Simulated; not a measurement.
# K4CdP2, r2SCAN: a self-consistent calculation at fixed positions

Program: an electronic-structure code (development build), plane waves with its own PAW datasets. The cell is a known structure type with other elements put in, at an estimated volume. It was generated, and needn't be a real material.

## Input

Lengths are in Å, energies in eV and positions fractional. Keys for the starting density, mixing and convergence are left out.

```yaml
crystal:
  lattice:
    - [2.868566, 4.968502, 0.0]
    - [-2.868566, 4.968502, 0.0]
    - [0.0, -3.312331, 9.097194]
  atoms:
    - { symbol: K, position: [0.3891, 0.3891, 0.1673] }
    - { symbol: K, position: [0.6109, 0.6109, 0.8327] }
    - { symbol: Cd, position: [0.0, 0.0, 0.0] }
    - { symbol: P, position: [0.0883, 0.0883, 0.2649] }
    - { symbol: P, position: [0.9117, 0.9117, 0.7351] }
    - { symbol: K, position: [0.208, 0.208, 0.624] }
    - { symbol: K, position: [0.792, 0.792, 0.376] }
kpoints:
  mp_grid: { grid: [4, 4, 2], shift: [0.5, 0.5, 0.0] }
magnetization:
  spin_polarized: false
scf:
  occupations: { method: fermi_dirac }
  lower_state_search: "off"
hamiltonian:
  pseudopotentials: { kind: paw }
  xc: r2scan
basis:
  ecutwfc: 500
```

## Result

- Free energy: -15959.7315 eV per cell, -2279.9616 eV per atom (its zero depends on the PAW datasets)
- Energy extrapolated to zero smearing: -15959.7313 eV per cell
- Valence electrons: 66
- k-points at the start of the run: 12
- Spin: not polarised

Electrons near each atom are the smooth valence density's integral over a sphere (radii in Å: K 1.40, Cd 1.40, P 1.39). The spheres may overlap, only waves up to 11 Å⁻¹ are summed, and the values aren't ionic charges.

| Atom | Electrons |
|---|---|
| K 1 | 7.83 |
| K 2 | 7.83 |
| Cd 3 | 18.89 |
| P 4 | 4.36 |
| P 5 | 4.36 |
| K 6 | 7.83 |
| K 7 | 7.83 |

Long-wave Fourier components of the smooth valence density, as its integral over the cell times exp(-iG·r), in electrons:

| h k l | d, Å | Re | Im |
|---|---|---|---|
| 0 0 1 | 9.097 | 14.6 | 0.00 |
| 1 0 0 | 4.888 | 16.3 | 0.00 |
| 1 1 -1 | 4.888 | 16.3 | 0.00 |
| 0 1 0 | 4.888 | 16.3 | 0.00 |
| 1 0 -1 | 4.669 | 10.6 | 0.00 |
| 1 1 0 | 4.669 | 10.6 | 0.00 |
| 0 1 -1 | 4.669 | 10.6 | 0.00 |
| 0 0 2 | 4.549 | 2.78 | 0.00 |
| 0 1 1 | 4.016 | 6.52 | 0.00 |
| 1 0 1 | 4.016 | 6.52 | 0.00 |
| 1 1 -2 | 4.016 | 6.52 | 0.00 |
| 1 0 -2 | 3.674 | 32.7 | 0.00 |
| 0 1 -2 | 3.674 | 32.7 | 0.00 |
| 1 1 1 | 3.674 | 32.7 | 0.00 |

This state isn't known to be the ground state.
